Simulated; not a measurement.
# Ca2Ti2Si2O10, r2SCAN: a self-consistent calculation at fixed positions

Program: an electronic-structure code (development build), plane waves with its own PAW datasets. The cell is a slab in vacuum. It was generated, and needn't be a real material.

## Input

Lengths are in Å, energies in eV and positions fractional. Keys for the starting density, mixing and convergence are left out.

```yaml
crystal:
  lattice:
    - [7.178607, 0.0, 0.0]
    - [1.433771, -5.532674, 0.0]
    - [0.0, 0.0, 21.48453738]
  atoms:
    - { symbol: Ca, position: [0.787115, 0.104368, 0.41257043] }
    - { symbol: Ca, position: [0.373912, 0.676166, 0.50320528] }
    - { symbol: Ti, position: [0.709178, 0.244786, 0.58188488] }
    - { symbol: Ti, position: [0.228606, 0.218063, 0.57439986] }
    - { symbol: Si, position: [0.289319, 0.129298, 0.41196104] }
    - { symbol: Si, position: [0.871119, 0.677698, 0.50557649] }
    - { symbol: O, position: [0.446422, 0.336718, 0.55722685] }
    - { symbol: O, position: [0.958261, 0.177188, 0.59536736] }
    - { symbol: O, position: [0.222722, 0.114587, 0.48324248] }
    - { symbol: O, position: [0.418518, 0.871224, 0.39563337] }
    - { symbol: O, position: [0.948752, 0.67509, 0.42959503] }
    - { symbol: O, position: [0.745331, 0.940679, 0.51519062] }
    - { symbol: O, position: [0.75329, 0.454553, 0.4990907] }
    - { symbol: O, position: [0.048453, 0.578533, 0.54028911] }
    - { symbol: O, position: [0.417321, 0.358902, 0.4089606] }
    - { symbol: O, position: [0.3603, 0.899562, 0.60436663] }
kpoints:
  mp_grid: { grid: [3, 3, 1], shift: [0.5, 0.0, 0.0] }
magnetization:
  spin_polarized: false
scf:
  occupations: { method: fermi_dirac }
  lower_state_search: "off"
hamiltonian:
  pseudopotentials: { kind: paw }
  xc: r2scan
efield:
  axis: 3
  dipole_correction: true
basis:
  ecutwfc: 500
```

## Result

- Free energy: -15627.4300 eV per cell, -976.7144 eV per atom (its zero depends on the PAW datasets)
- Energy extrapolated to zero smearing: -15627.4095 eV per cell
- Valence electrons: 112
- k-points at the start of the run: 5
- Spin: not polarised

Electrons near each atom are the smooth valence density's integral over a sphere (radii in Å: Ca 1.40, Ti 1.40, Si 1.40, O 0.95). The spheres may overlap, only waves up to 11 Å⁻¹ are summed, and the values aren't ionic charges.

| Atom | Electrons |
|---|---|
| Ca 1 | 8.24 |
| Ca 2 | 8.39 |
| Ti 3 | 11.36 |
| Ti 4 | 11.22 |
| Si 5 | 5.79 |
| Si 6 | 7.82 |
| O 7 | 5.78 |
| O 8 | 5.70 |
| O 9 | 5.83 |
| O 10 | 5.74 |
| O 11 | 5.67 |
| O 12 | 5.85 |
| O 13 | 5.73 |
| O 14 | 5.95 |
| O 15 | 5.60 |
| O 16 | 5.53 |

Long-wave Fourier components of the smooth valence density, as the integral over the cell of the density times exp(-iG·r), in electrons:

| h k l | d, Å | Re | Im |
|---|---|---|---|
| 0 0 1 | 21.485 | -100 | 5.35 |
| 0 0 2 | 10.742 | 69.9 | -9.98 |
| 0 0 3 | 7.162 | -31.6 | 13.2 |
| 1 0 0 | 6.949 | -5.81 | -3.83 |
| 1 0 1 | 6.612 | 6.32 | 5.48 |
| 1 0 -1 | 6.612 | 2.46 | 0.32 |
| 1 0 2 | 5.835 | -4.36 | -4.25 |
| 1 0 -2 | 5.835 | 2.50 | 2.95 |
| 0 1 0 | 5.533 | 6.42 | -18.3 |
| 0 0 4 | 5.371 | -2.08 | -14.6 |
| 0 1 1 | 5.358 | 5.07 | 15.2 |
| 0 1 -1 | 5.358 | -12.9 | 15.5 |
| 1 0 3 | 4.987 | 1.43 | 0.71 |
| 1 0 -3 | 4.987 | -6.82 | -3.99 |

This state isn't known to be the ground state.
